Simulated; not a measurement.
# Ca12O4Ge4, a composed functional: a self-consistent calculation at fixed positions

Program: an electronic-structure code (development build), plane waves with its own PAW datasets. The cell is a slab in vacuum. It was generated, and needn't be a real material.

## Input

Lengths are in Å, energies in eV and positions fractional. Keys for the starting density, mixing and convergence are left out.

```yaml
crystal:
  lattice:
    - [4.622541, 0.0, 0.0]
    - [0.07479, -4.846865, 0.0]
    - [0.0, 0.0, 33.89261464]
  atoms:
    - { symbol: Ca, position: [0.511633, 0.449944, 0.32459119] }
    - { symbol: Ca, position: [0.523796, 0.338798, 0.46933551] }
    - { symbol: Ca, position: [0.459386, 0.214252, 0.60528321] }
    - { symbol: Ca, position: [0.408048, 0.151846, 0.74618366] }
    - { symbol: Ca, position: [0.479103, 0.019176, 0.25289972] }
    - { symbol: Ca, position: [0.496071, 0.923852, 0.39710665] }
    - { symbol: Ca, position: [0.45008, 0.764506, 0.53373243] }
    - { symbol: Ca, position: [0.414403, 0.688624, 0.68466505] }
    - { symbol: Ca, position: [0.009752, 0.488622, 0.2507921] }
    - { symbol: Ca, position: [0.013111, 0.391886, 0.40052149] }
    - { symbol: Ca, position: [0.963687, 0.314873, 0.52603856] }
    - { symbol: Ca, position: [0.974865, 0.154002, 0.68255655] }
    - { symbol: O, position: [0.4673, 0.488832, 0.26108642] }
    - { symbol: O, position: [0.48652, 0.352719, 0.39190226] }
    - { symbol: O, position: [0.515712, 0.338311, 0.54320799] }
    - { symbol: O, position: [0.461523, 0.176301, 0.67889618] }
    - { symbol: Ge, position: [0.013981, 0.893713, 0.32794223] }
    - { symbol: Ge, position: [0.972765, 0.883039, 0.45990451] }
    - { symbol: Ge, position: [0.985069, 0.743156, 0.60924593] }
    - { symbol: Ge, position: [0.004548, 0.614706, 0.7492079] }
kpoints:
  mp_grid: { grid: [4, 4, 1], shift: [0.5, 0.5, 0.0] }
magnetization:
  spin_polarized: false
scf:
  occupations: { method: fermi_dirac, width: 0.0106 }
  lower_state_search: "off"
hamiltonian:
  pseudopotentials: { kind: paw }
  xc: { exchange: { rpbe: 0.78, slater: 0.22 }, correlation: lyp }
efield:
  axis: 3
  dipole_correction: true
basis:
  ecutwfc: 420
```

## Result

- Free energy: -41055.3401 eV per cell, -2052.7670 eV per atom (its zero depends on the PAW datasets)
- Energy extrapolated to zero smearing: -41055.3336 eV per cell
- Valence electrons: 200
- k-points at the start of the run: 8
- Spin: not polarised

Electrons near each atom are the smooth valence density's integral over a sphere (radii in Å: Ca 1.40, O 0.95, Ge 1.40). The spheres may overlap, only waves up to 11 Å⁻¹ are summed, and the values aren't ionic charges.

| Atom | Electrons |
|---|---|
| Ca 1 | 8.63 |
| Ca 2 | 8.57 |
| Ca 3 | 8.53 |
| Ca 4 | 8.53 |
| Ca 5 | 8.47 |
| Ca 6 | 8.69 |
| Ca 7 | 8.64 |
| Ca 8 | 8.57 |
| Ca 9 | 8.58 |
| Ca 10 | 8.61 |
| Ca 11 | 8.65 |
| Ca 12 | 8.64 |
| O 13 | 5.68 |
| O 14 | 5.70 |
| O 15 | 5.71 |
| O 16 | 5.68 |
| Ge 17 | 12.83 |
| Ge 18 | 12.94 |
| Ge 19 | 12.79 |
| Ge 20 | 12.79 |

Long-wave Fourier components of the smooth valence density, as its integral over the cell times exp(-iG·r), in electrons:

| h k l | d, Å | Re | Im |
|---|---|---|---|
| 0 0 1 | 33.893 | -110 | -0.24 |
| 0 0 2 | 16.946 | -22.8 | 2.52 |
| 0 0 3 | 11.297 | 30.8 | -5.27 |
| 0 0 4 | 8.473 | 24.0 | 4.52 |
| 0 0 5 | 6.779 | -14.9 | -0.07 |
| 0 0 6 | 5.649 | -21.8 | -3.46 |
| 0 1 0 | 4.847 | -5.52 | -2.32 |
| 0 0 7 | 4.842 | 6.58 | 2.52 |
| 0 1 1 | 4.798 | -1.83 | 4.87 |
| 0 1 -1 | 4.798 | -0.86 | 1.08 |
| 0 1 2 | 4.660 | 5.00 | -3.96 |
| 0 1 -2 | 4.660 | 6.48 | -3.57 |
| 1 0 0 | 4.622 | -0.85 | -10.3 |
| 1 0 1 | 4.580 | 7.01 | 7.25 |

This state isn't known to be the ground state.
